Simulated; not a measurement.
# Tl4Pb2Hf2S8, a composed functional: a self-consistent calculation at fixed positions

Program: an electronic-structure code (development build), plane waves with its own PAW datasets. The cell is strained, with displaced atoms. It was generated, and needn't be a real material.

## Input

Lengths are in Å, energies in eV and positions fractional. Keys for the starting density, mixing and convergence are left out.

```yaml
crystal:
  lattice:
    - [-0.011592, 8.081488, -0.000349]
    - [7.614933, -4.051645, 0.000577]
    - [2.177695, -0.002852, -6.223615]
  atoms:
    - { symbol: Tl, position: [0.618318, 0.499396, 0.762004] }
    - { symbol: Tl, position: [0.129416, 0.493159, 0.736648] }
    - { symbol: Tl, position: [0.380542, 0.496798, 0.234002] }
    - { symbol: Tl, position: [0.873413, 0.505271, 0.27046] }
    - { symbol: Pb, position: [0.624018, 0.997135, 0.761606] }
    - { symbol: Pb, position: [0.375044, 0.003835, 0.246016] }
    - { symbol: Hf, position: [0.132362, 0.001696, 0.741732] }
    - { symbol: Hf, position: [0.88489, 0.011307, 0.246116] }
    - { symbol: S, position: [0.194154, 0.18659, 7.1e-05] }
    - { symbol: S, position: [0.99955, 0.805796, 0.514198] }
    - { symbol: S, position: [0.798283, 0.807184, 0.010371] }
    - { symbol: S, position: [0.987717, 0.197153, 0.502686] }
    - { symbol: S, position: [0.442209, 0.21776, 0.530855] }
    - { symbol: S, position: [0.230944, 0.787868, 0.958236] }
    - { symbol: S, position: [0.553536, 0.780146, 0.472361] }
    - { symbol: S, position: [0.775379, 0.207723, 0.040789] }
kpoints:
  mp_grid: { grid: [3, 3, 3], shift: [0.5, 0.0, 0.0] }
magnetization:
  spin_polarized: false
scf:
  occupations: { method: fermi_dirac }
  lower_state_search: "off"
hamiltonian:
  pseudopotentials: { kind: paw }
  xc:
    exchange: { pbe: { weight: 1.0, kappa: 1.024, mu: 0.2094 } }
    correlation: { pbe: { weight: 1.0, beta: 0.0841 } }
basis:
  ecutwfc: 420
```

## Result

- Free energy: -108074.7552 eV per cell, -6754.6722 eV per atom (its zero depends on the PAW datasets)
- Energy extrapolated to zero smearing: -108074.7547 eV per cell
- Valence electrons: 180
- k-points at the start of the run: 14
- Spin: not polarised

Electrons near each atom are the smooth valence density's integral over a sphere (radii in Å: Tl 1.40, Pb 1.40, Hf 1.40, S 1.32). The spheres may overlap, only waves up to 11 Å⁻¹ are summed, and the values aren't ionic charges.

| Atom | Electrons |
|---|---|
| Tl 1 | 11.20 |
| Tl 2 | 11.19 |
| Tl 3 | 11.20 |
| Tl 4 | 11.18 |
| Pb 5 | 11.91 |
| Pb 6 | 11.89 |
| Hf 7 | 24.07 |
| Hf 8 | 24.08 |
| S 9 | 5.46 |
| S 10 | 5.44 |
| S 11 | 5.40 |
| S 12 | 5.41 |
| S 13 | 5.41 |
| S 14 | 5.39 |
| S 15 | 5.33 |
| S 16 | 5.43 |

Long-wave Fourier components of the smooth valence density, as its integral over the cell times exp(-iG·r), in electrons:

| h k l | d, Å | Re | Im |
|---|---|---|---|
| 0 1 0 | 7.182 | 38.6 | -2.26 |
| 1 -1 0 | 7.052 | 23.1 | 0.11 |
| 1 0 0 | 7.035 | 21.1 | -1.73 |
| 0 0 1 | 6.224 | -0.05 | 0.36 |
| 0 1 1 | 5.733 | -0.26 | 0.07 |
| 1 -1 -1 | 5.094 | -19.3 | 2.80 |
| 1 0 1 | 5.088 | 19.2 | -0.72 |
| 1 -1 1 | 4.331 | 15.8 | 1.44 |
| 1 0 -1 | 4.327 | -19.3 | 2.39 |
| 1 -2 0 | 4.124 | 12.5 | 0.49 |
| 1 1 0 | 4.114 | 16.7 | -2.91 |
| 0 1 -1 | 4.083 | 3.03 | 0.03 |
| 2 -1 0 | 4.041 | -4.61 | 0.39 |
| 1 -2 -1 | 4.002 | -22.5 | 1.15 |

This state isn't known to be the ground state.
